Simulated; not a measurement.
# SnLuAu, BLYP with spin-orbit coupling: a self-consistent calculation at fixed positions

Program: an electronic-structure code (development build), plane waves with its own PAW datasets. The cell is a known structure type with other elements put in, then strained and with its atoms displaced. It was generated, and needn't be a real material.

## Input

Lengths are in Å, energies in eV and positions fractional. Keys for the starting density, mixing and convergence are left out.

```yaml
crystal:
  lattice:
    - [0.0779, 3.174994, 3.329288]
    - [3.463312, 0.002354, 3.404833]
    - [3.497009, 3.284235, -0.031342]
  atoms:
    - { symbol: Sn, position: [0.477735, 0.533909, 0.452969] }
    - { symbol: Lu, position: [0.942571, 0.064049, 0.03239] }
    - { symbol: Au, position: [0.271921, 0.267378, 0.249183] }
kpoints:
  mp_grid: { grid: [5, 5, 5], shift: [0.0, 0.0, 0.0] }
magnetization:
  noncollinear: true
  spin_orbit: true
scf:
  occupations: { method: fermi_dirac }
hamiltonian:
  pseudopotentials: { kind: paw_fr }
  xc: blyp
basis:
  ecutwfc: 420
```

## Result

- Free energy: -34031.6041 eV per cell, -11343.8680 eV per atom (its zero depends on the PAW datasets)
- Energy extrapolated to zero smearing: -34031.5971 eV per cell
- Valence electrons: 58
- k-points at the start of the run: 63
- Spin: spinor wavefunctions, with every site's spin moment under 0.01 μB

Electrons near each atom are the smooth valence density's integral over a sphere (radii in Å: Sn 1.40, Lu 1.40, Au 1.40). The spheres may overlap, only waves up to 11 Å⁻¹ are summed, and the values aren't ionic charges.

| Atom | Electrons |
|---|---|
| Sn 1 | 12.39 |
| Lu 2 | 22.97 |
| Au 3 | 18.09 |

Long-wave Fourier components of the smooth valence density, as the integral over the cell of the density times exp(-iG·r), in electrons:

| h k l | d, Å | Re | Im |
|---|---|---|---|
| 0 0 1 | 3.934 | 9.74 | -21.1 |
| 1 1 1 | 3.881 | 12.6 | 6.81 |
| 0 1 0 | 3.879 | 6.73 | -19.6 |
| 1 0 0 | 3.763 | 6.43 | -8.29 |
| 0 1 1 | 3.439 | 11.3 | -8.46 |
| 1 1 0 | 3.381 | 14.8 | 1.75 |
| 1 0 1 | 3.226 | 13.2 | 8.10 |
| 1 2 1 | 2.428 | 27.3 | -12.2 |
| 1 0 -1 | 2.395 | 27.9 | 5.55 |
| 1 1 2 | 2.394 | 27.8 | -5.35 |
| 0 1 -1 | 2.373 | 29.0 | -7.06 |
| 1 -1 0 | 2.314 | 24.9 | 11.8 |
| 2 1 1 | 2.297 | 27.8 | 0.58 |
| 1 2 2 | 2.080 | 0.94 | -18.4 |

This state isn't known to be the ground state.
